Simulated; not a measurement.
# Zn4Th, a composed functional: a self-consistent calculation at fixed positions

Program: an electronic-structure code (development build), plane waves with its own PAW datasets. The cell matches entry 1527751 of the Crystallography Open Database, at 1.033 times its volume per atom.

## Input

Lengths are in Å, energies in eV and positions fractional. Keys for the starting density, mixing and convergence are left out.

```yaml
crystal:
  lattice:
    - [-2.15342249, 2.15342249, 5.25718168]
    - [2.15342249, -2.15342249, 5.25718168]
    - [2.15342249, 2.15342249, -5.25718168]
  atoms:
    - { symbol: Zn, position: [0.38, 0.38, 0.0] }
    - { symbol: Zn, position: [0.62, 0.62, 0.0] }
    - { symbol: Zn, position: [0.75, 0.25, 0.5] }
    - { symbol: Zn, position: [0.25, 0.75, 0.5] }
    - { symbol: Th, position: [0.0, 0.0, 0.0] }
kpoints:
  mp_grid: { grid: [5, 5, 6], shift: [0.0, 0.0, 0.0] }
magnetization:
  spin_polarized: false
scf:
  occupations: { method: tetrahedron }
  lower_state_search: "off"
hamiltonian:
  pseudopotentials: { kind: paw }
  xc: { exchange: { rpbe: 0.26, slater: 0.74 }, correlation: lyp }
basis:
  ecutwfc: 420
```

## Result

- Free energy: -25843.6713 eV per cell, -5168.7343 eV per atom (its zero depends on the PAW datasets)
- Valence electrons: 60
- k-points at the start of the run: 48
- Spin: not polarised

Electrons near each atom are the smooth valence density's integral over a sphere (radii in Å: Zn 1.40, Th 1.40). The spheres may overlap, only waves up to 11 Å⁻¹ are summed, and the values aren't ionic charges.

| Atom | Electrons |
|---|---|
| Zn 1 | 11.46 |
| Zn 2 | 11.46 |
| Zn 3 | 11.38 |
| Zn 4 | 11.38 |
| Th 5 | 8.39 |

Long-wave Fourier components of the smooth valence density, as its integral over the cell times exp(-iG·r), in electrons:

| h k l | d, Å | Re | Im |
|---|---|---|---|
| 1 1 -1 | 5.257 | -11.7 | 0.00 |
| 0 1 0 | 3.986 | -8.15 | 0.00 |
| 0 1 -1 | 3.986 | -8.14 | 0.00 |
| 1 0 0 | 3.986 | -8.15 | 0.00 |
| 1 0 -1 | 3.986 | -8.14 | 0.00 |
| 0 0 1 | 3.045 | 3.72 | 0.00 |
| 1 -1 0 | 3.045 | 3.72 | 0.00 |
| 1 2 -2 | 2.718 | 13.1 | 0.00 |
| 1 2 -1 | 2.718 | 13.1 | 0.00 |
| 2 1 -2 | 2.718 | 13.1 | 0.00 |
| 2 1 -1 | 2.718 | 13.1 | 0.00 |
| 0 2 -1 | 2.635 | 19.3 | 0.00 |
| 1 1 0 | 2.635 | 19.3 | 0.00 |
| 1 1 -2 | 2.635 | 19.3 | 0.00 |

This state isn't known to be the ground state.
